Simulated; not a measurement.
# Cr2Ce2S6B2FeC2N2, PBE: a self-consistent calculation at fixed positions

Program: an electronic-structure code (development build), plane waves with its own PAW datasets. The cell is a stack of two films. It was generated, and needn't be a real material.

## Input

Lengths are in Å, energies in eV and positions fractional. Keys for the starting density, mixing and convergence are left out.

```yaml
crystal:
  lattice:
    - [3.834614, 0.020577, -0.074871]
    - [0.918309, -5.928496, 0.099709]
    - [-0.271204, -0.267427, 13.76258]
  atoms:
    - { symbol: Cr, position: [0.640724, 0.297681, 0.471982] }
    - { symbol: Cr, position: [0.130628, 0.307933, 0.188984] }
    - { symbol: Ce, position: [0.403005, 0.7689, 0.073024] }
    - { symbol: Ce, position: [0.879706, 0.82974, 0.310036] }
    - { symbol: S, position: [0.674711, 0.217223, 0.079202] }
    - { symbol: S, position: [0.593351, 0.383029, 0.304029] }
    - { symbol: B, position: [0.974291, 0.629537, 0.15721] }
    - { symbol: B, position: [0.300718, 0.972982, 0.223419] }
    - { symbol: S, position: [0.001702, 0.574501, 0.485382] }
    - { symbol: S, position: [0.274323, 0.029071, 0.454018] }
    - { symbol: Fe, position: [0.131391, 0.212313, 0.737785] }
    - { symbol: C, position: [0.631934, 0.106931, 0.943101] }
    - { symbol: C, position: [0.131029, 0.538935, 0.930748] }
    - { symbol: "N", position: [0.129936, 0.974199, 0.624065] }
    - { symbol: "N", position: [0.129178, 0.453126, 0.850695] }
    - { symbol: S, position: [0.633983, 0.993914, 0.826078] }
    - { symbol: S, position: [0.633807, 0.424155, 0.646698] }
kpoints:
  mp_grid: { grid: [5, 3, 2], shift: [0.0, 0.5, 0.5] }
magnetization:
  spin_polarized: false
scf:
  occupations: { method: fermi_dirac }
  lower_state_search: "off"
hamiltonian:
  pseudopotentials: { kind: paw }
  xc: pbe
basis:
  ecutwfc: 420
```

## Result

- Free energy: -31371.4044 eV per cell, -1845.3767 eV per atom (its zero depends on the PAW datasets)
- Energy extrapolated to zero smearing: -31371.0590 eV per cell
- Valence electrons: 128
- k-points at the start of the run: 15
- Spin: not polarised

Electrons near each atom are the smooth valence density's integral over a sphere (radii in Å: Cr 1.40, Ce 1.40, S 1.32, B 1.15, Fe 1.40, C 1.06, N 1.02). The spheres may overlap, only waves up to 11 Å⁻¹ are summed, and the values aren't ionic charges.

| Atom | Electrons |
|---|---|
| Cr 1 | 13.28 |
| Cr 2 | 13.62 |
| Ce 3 | 9.47 |
| Ce 4 | 9.50 |
| S 5 | 5.27 |
| S 6 | 5.30 |
| B 7 | 2.94 |
| B 8 | 2.84 |
| S 9 | 5.21 |
| S 10 | 5.21 |
| Fe 11 | 15.36 |
| C 12 | 3.53 |
| C 13 | 4.27 |
| N 14 | 4.20 |
| N 15 | 5.13 |
| S 16 | 5.34 |
| S 17 | 5.04 |

Long-wave Fourier components of the smooth valence density, as its integral over the cell times exp(-iG·r), in electrons:

| h k l | d, Å | Re | Im |
|---|---|---|---|
| 0 0 1 | 13.747 | -3.88 | -10.5 |
| 0 0 2 | 6.873 | -9.20 | -4.40 |
| 0 1 0 | 5.930 | -0.83 | -28.7 |
| 0 1 1 | 5.524 | 12.0 | 13.3 |
| 0 1 -1 | 5.369 | -10.5 | 4.25 |
| 0 0 3 | 4.582 | -14.1 | -12.1 |
| 0 1 2 | 4.579 | -8.12 | 10.9 |
| 0 1 -2 | 4.406 | -1.04 | 9.45 |
| 1 0 0 | 3.790 | 9.10 | -8.67 |
| 0 1 3 | 3.696 | -1.29 | 10.2 |
| 1 0 -1 | 3.696 | -6.56 | -13.3 |
| 1 0 1 | 3.612 | 6.80 | -5.98 |
| 0 1 -3 | 3.559 | 18.7 | 19.5 |
| 0 0 4 | 3.437 | 11.7 | 11.6 |

This state isn't known to be the ground state.
